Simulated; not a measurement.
# NiRh2Se4, a composed functional: a self-consistent calculation at fixed positions

Program: an electronic-structure code (development build), plane waves with its own PAW datasets. The cell is a known structure type with other elements put in, at an estimated volume. It was generated, and needn't be a real material.

## Input

Lengths are in Å, energies in eV and positions fractional. Keys for the starting density, mixing and convergence are left out.

```yaml
crystal:
  lattice:
    - [0.0, 3.449982, 0.0]
    - [6.493937, -1.724991, 0.0]
    - [2.77975, 0.0, -5.502968]
  atoms:
    - { symbol: Ni, position: [0.0, 0.0, 0.0] }
    - { symbol: Rh, position: [0.7408, 0.4816, 0.3049] }
    - { symbol: Rh, position: [0.2592, 0.5184, 0.6951] }
    - { symbol: Se, position: [0.6375, 0.275, 0.027] }
    - { symbol: Se, position: [0.3625, 0.725, 0.973] }
    - { symbol: Se, position: [0.1108, 0.2216, 0.5512] }
    - { symbol: Se, position: [0.8892, 0.7784, 0.4488] }
kpoints:
  mp_grid: { grid: [5, 3, 3], shift: [0.5, 0.0, 0.5] }
magnetization:
  spin_polarized: false
scf:
  occupations: { method: fermi_dirac, width: 0.0227 }
  lower_state_search: "off"
hamiltonian:
  pseudopotentials: { kind: paw }
  xc: { exchange: r2scan, correlation: pbe }
basis:
  ecutwfc: 500
```

## Result

- Free energy: -40587.2282 eV per cell, -5798.1755 eV per atom (its zero depends on the PAW datasets)
- Energy extrapolated to zero smearing: -40587.2224 eV per cell
- Valence electrons: 116
- k-points at the start of the run: 23
- Spin: not polarised

Electrons near each atom are the smooth valence density's integral over a sphere (radii in Å: Ni 1.38, Rh 1.40, Se 1.40). The spheres may overlap, only waves up to 11 Å⁻¹ are summed, and the values aren't ionic charges.

| Atom | Electrons |
|---|---|
| Ni 1 | 17.60 |
| Rh 2 | 16.47 |
| Rh 3 | 16.47 |
| Se 4 | 15.12 |
| Se 5 | 15.12 |
| Se 6 | 15.28 |
| Se 7 | 15.28 |

Long-wave Fourier components of the smooth valence density, as its integral over the cell times exp(-iG·r), in electrons:

| h k l | d, Å | Re | Im |
|---|---|---|---|
| 0 1 0 | 5.796 | -12.3 | 0.00 |
| 0 0 1 | 5.503 | 7.51 | 0.00 |
| 0 1 1 | 5.383 | 17.9 | 0.00 |
| 0 1 -1 | 3.314 | 13.8 | 0.00 |
| 1 0 0 | 3.307 | 15.5 | 0.00 |
| 1 -1 0 | 3.307 | 15.5 | 0.00 |
| 0 2 1 | 3.235 | 14.0 | 0.00 |
| 0 1 2 | 3.082 | 11.7 | 0.00 |
| 1 0 1 | 3.010 | 11.6 | 0.00 |
| 1 -1 -1 | 3.010 | 11.6 | 0.00 |
| 0 2 0 | 2.898 | -6.37 | 0.00 |
| 0 0 2 | 2.752 | 33.4 | 0.00 |
| 0 2 2 | 2.691 | -39.9 | 0.00 |
| 1 0 -1 | 2.686 | -39.1 | 0.00 |

This state isn't known to be the ground state.
